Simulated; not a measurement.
# In2Y2Au2, r2SCAN: a self-consistent calculation at fixed positions

Program: an electronic-structure code (development build), plane waves with its own PAW datasets. The cell is a known structure type with other elements put in, then strained and with its atoms displaced. It was generated, and needn't be a real material.

## Input

Lengths are in Å, energies in eV and positions fractional. Keys for the starting density, mixing and convergence are left out.

```yaml
crystal:
  lattice:
    - [2.246885, 4.117753, -0.033196]
    - [-2.340662, 4.171896, -0.001763]
    - [-0.049995, -0.032101, 7.276136]
  atoms:
    - { symbol: In, position: [0.644691, 0.699685, 0.465514] }
    - { symbol: In, position: [0.377491, 0.34818, 0.992529] }
    - { symbol: "Y", position: [0.991994, 0.017483, 0.27243] }
    - { symbol: "Y", position: [0.027765, 0.052232, 0.726121] }
    - { symbol: Au, position: [0.620245, 0.650097, 0.048974] }
    - { symbol: Au, position: [0.375552, 0.345079, 0.535412] }
kpoints:
  mp_grid: { grid: [5, 5, 3], shift: [0.5, 0.5, 0.5] }
magnetization:
  spin_polarized: false
scf:
  occupations: { method: fermi_dirac, width: 0.0322 }
  lower_state_search: "off"
hamiltonian:
  pseudopotentials: { kind: paw }
  xc: r2scan
basis:
  ecutwfc: 500
```

## Result

- Free energy: -45273.2704 eV per cell, -7545.5451 eV per atom (its zero depends on the PAW datasets)
- Energy extrapolated to zero smearing: -45273.2622 eV per cell
- Valence electrons: 86
- k-points at the start of the run: 38
- Spin: not polarised

Electrons near each atom are the smooth valence density's integral over a sphere (radii in Å: In 1.40, Y 1.40, Au 1.40). The spheres may overlap, only waves up to 11 Å⁻¹ are summed, and the values aren't ionic charges.

| Atom | Electrons |
|---|---|
| In 1 | 11.75 |
| In 2 | 11.77 |
| Y 3 | 8.86 |
| Y 4 | 8.80 |
| Au 5 | 18.09 |
| Au 6 | 18.02 |

Long-wave Fourier components of the smooth valence density, as its integral over the cell times exp(-iG·r), in electrons:

| h k l | d, Å | Re | Im |
|---|---|---|---|
| 0 0 1 | 7.275 | -2.85 | -3.42 |
| 1 1 0 | 4.144 | 1.87 | -2.48 |
| 0 1 0 | 4.053 | -11.6 | -1.99 |
| 1 0 0 | 3.974 | -19.5 | -0.23 |
| 0 0 2 | 3.638 | 28.0 | -9.29 |
| 1 1 -1 | 3.615 | 8.92 | -9.69 |
| 1 1 1 | 3.587 | -3.84 | -9.33 |
| 0 1 1 | 3.553 | 4.87 | 7.14 |
| 0 1 -1 | 3.529 | -13.3 | 5.62 |
| 1 0 -1 | 3.512 | -10.7 | 3.71 |
| 1 0 1 | 3.464 | 5.08 | 6.84 |
| 1 1 -2 | 2.746 | -15.4 | 4.90 |
| 1 1 2 | 2.722 | -16.0 | 4.68 |
| 0 1 2 | 2.718 | -26.3 | 6.19 |

This state isn't known to be the ground state.
